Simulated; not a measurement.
# DyGe2, PBE: a self-consistent calculation at fixed positions

Program: an electronic-structure code (development build), plane waves with its own PAW datasets. The cell is a known structure type with other elements put in, at an estimated volume. It was generated, and needn't be a real material.

## Input

Lengths are in Å, energies in eV and positions fractional. Keys for the starting density, mixing and convergence are left out.

```yaml
crystal:
  lattice:
    - [1.935593, 3.352544, 0.0]
    - [-1.935593, 3.352544, 0.0]
    - [0.0, 0.0, 4.521095]
  atoms:
    - { symbol: Dy, position: [0.0, 0.0, 0.0] }
    - { symbol: Ge, position: [0.3333, 0.3334, 0.5] }
    - { symbol: Ge, position: [0.6666, 0.6667, 0.5] }
kpoints:
  mp_grid: { grid: [5, 5, 4], shift: [0.0, 0.0, 0.5] }
magnetization:
  spin_polarized: false
scf:
  occupations: { method: fermi_dirac }
  lower_state_search: "off"
hamiltonian:
  pseudopotentials: { kind: paw }
  xc: pbe
basis:
  ecutwfc: 420
```

## Result

- Free energy: -19192.3900 eV per cell, -6397.4633 eV per atom (its zero depends on the PAW datasets)
- Energy extrapolated to zero smearing: -19192.0334 eV per cell
- Valence electrons: 48
- k-points at the start of the run: 18
- Spin: not polarised

Electrons near each atom are the smooth valence density's integral over a sphere (radii in Å: Dy 1.40, Ge 1.40). The spheres may overlap, only waves up to 11 Å⁻¹ are summed, and the values aren't ionic charges.

| Atom | Electrons |
|---|---|
| Dy 1 | 18.03 |
| Ge 2 | 13.54 |
| Ge 3 | 13.54 |

Long-wave Fourier components of the smooth valence density, as its integral over the cell times exp(-iG·r), in electrons:

| h k l | d, Å | Re | Im |
|---|---|---|---|
| 0 0 1 | 4.521 | -7.35 | 0.00 |
| 0 1 0 | 3.353 | 3.32 | 0.00 |
| 1 0 0 | 3.353 | 3.32 | 0.00 |
| 1 1 0 | 3.353 | 3.32 | 0.00 |
| 0 1 1 | 2.693 | 20.8 | 0.00 |
| 0 1 -1 | 2.693 | 20.8 | 0.00 |
| 1 0 1 | 2.693 | 20.8 | 0.00 |
| 1 0 -1 | 2.693 | 20.8 | 0.00 |
| 1 1 1 | 2.693 | 20.8 | 0.00 |
| 1 1 -1 | 2.693 | 20.8 | 0.00 |
| 0 0 2 | 2.260 | 25.9 | 0.00 |
| 1 -1 0 | 1.936 | 22.5 | 0.01 |
| 2 1 0 | 1.936 | 22.5 | 0.00 |
| 1 2 0 | 1.936 | 22.5 | 0.00 |

This state isn't known to be the ground state.
